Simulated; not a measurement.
# Pd3Pr3In3, PBE: a self-consistent calculation at fixed positions

Program: an electronic-structure code (development build), plane waves with its own PAW datasets. The cell is a known structure type with other elements put in, at an estimated volume. It was generated, and needn't be a real material.

## Input

Lengths are in Å, energies in eV and positions fractional. Keys for the starting density, mixing and convergence are left out.

```yaml
crystal:
  lattice:
    - [7.57305045, 0.0, 0.0]
    - [-3.78652523, 6.55845905, 0.0]
    - [0.0, 0.0, 4.12583784]
  atoms:
    - { symbol: Pd, position: [0.3333, 0.6667, 0.0], spin: 1.0 }
    - { symbol: Pd, position: [0.6667, 0.3333, 0.0], spin: 1.0 }
    - { symbol: Pd, position: [0.0, 0.0, 0.5], spin: 1.0 }
    - { symbol: Pr, position: [0.585, 0.0, 0.5], spin: 2.0 }
    - { symbol: Pr, position: [0.415, 0.415, 0.5], spin: 2.0 }
    - { symbol: Pr, position: [0.0, 0.585, 0.5], spin: 2.0 }
    - { symbol: In, position: [0.245, 0.0, 0.0] }
    - { symbol: In, position: [0.755, 0.755, 0.0] }
    - { symbol: In, position: [0.0, 0.245, 0.0] }
kpoints:
  mp_grid: { grid: [3, 3, 4], shift: [0.0, 0.0, 0.0] }
magnetization:
  spin_polarized: true
scf:
  occupations: { method: tetrahedron }
hamiltonian:
  pseudopotentials: { kind: paw }
  xc: pbe
basis:
  ecutwfc: 420
```

## Result

- Free energy: -58522.3718 eV per cell, -6502.4858 eV per atom (its zero depends on the PAW datasets)
- Valence electrons: 132
- k-points at the start of the run: 19 (the crystal's symmetry wasn't imposed)
- Spin: collinear
- Total spin moment of the cell: about 6.8 μB

Electrons near each atom are the smooth valence density's integral over a sphere (radii in Å: Pd 1.40, Pr 1.40, In 1.40). The spheres may overlap, only waves up to 11 Å⁻¹ are summed, and the values aren't ionic charges. The spin moments are the program's own, from other spheres that don't overlap.

| Atom | Electrons | Spin moment, μB |
|---|---|---|
| Pd 1 | 17.33 | -0.04 |
| Pd 2 | 17.33 | -0.04 |
| Pd 3 | 17.41 | -0.01 |
| Pr 4 | 10.45 | 2.10 |
| Pr 5 | 10.45 | 2.11 |
| Pr 6 | 10.45 | 2.11 |
| In 7 | 11.59 | 0.00 |
| In 8 | 11.59 | 0.00 |
| In 9 | 11.59 | 0.00 |

Long-wave Fourier components of the smooth valence density, as its integral over the cell times exp(-iG·r), in electrons:

| h k l | d, Å | Re | Im |
|---|---|---|---|
| 0 1 0 | 6.559 | 4.46 | 0.00 |
| 1 -1 0 | 6.559 | 4.44 | 0.00 |
| 1 0 0 | 6.559 | 4.46 | 0.00 |
| 0 0 1 | 4.126 | 18.7 | 0.00 |
| 1 -2 0 | 3.787 | 23.1 | -3.47 |
| 1 1 0 | 3.787 | 23.1 | -3.47 |
| 2 -1 0 | 3.787 | 23.1 | 3.47 |
| 0 1 1 | 3.492 | -12.1 | 0.00 |
| 0 1 -1 | 3.492 | -12.1 | 0.00 |
| 1 -1 1 | 3.492 | -12.1 | 0.00 |
| 1 -1 -1 | 3.492 | -12.1 | 0.00 |
| 1 0 1 | 3.492 | -12.1 | 0.00 |
| 1 0 -1 | 3.492 | -12.1 | 0.00 |
| 0 2 0 | 3.279 | 4.25 | 0.00 |

A later search on this cell and these settings reached a state 2.1 meV per atom lower, so the state above isn't the ground state. An open f shell has many self-consistent states, and a run often ends in a higher one.
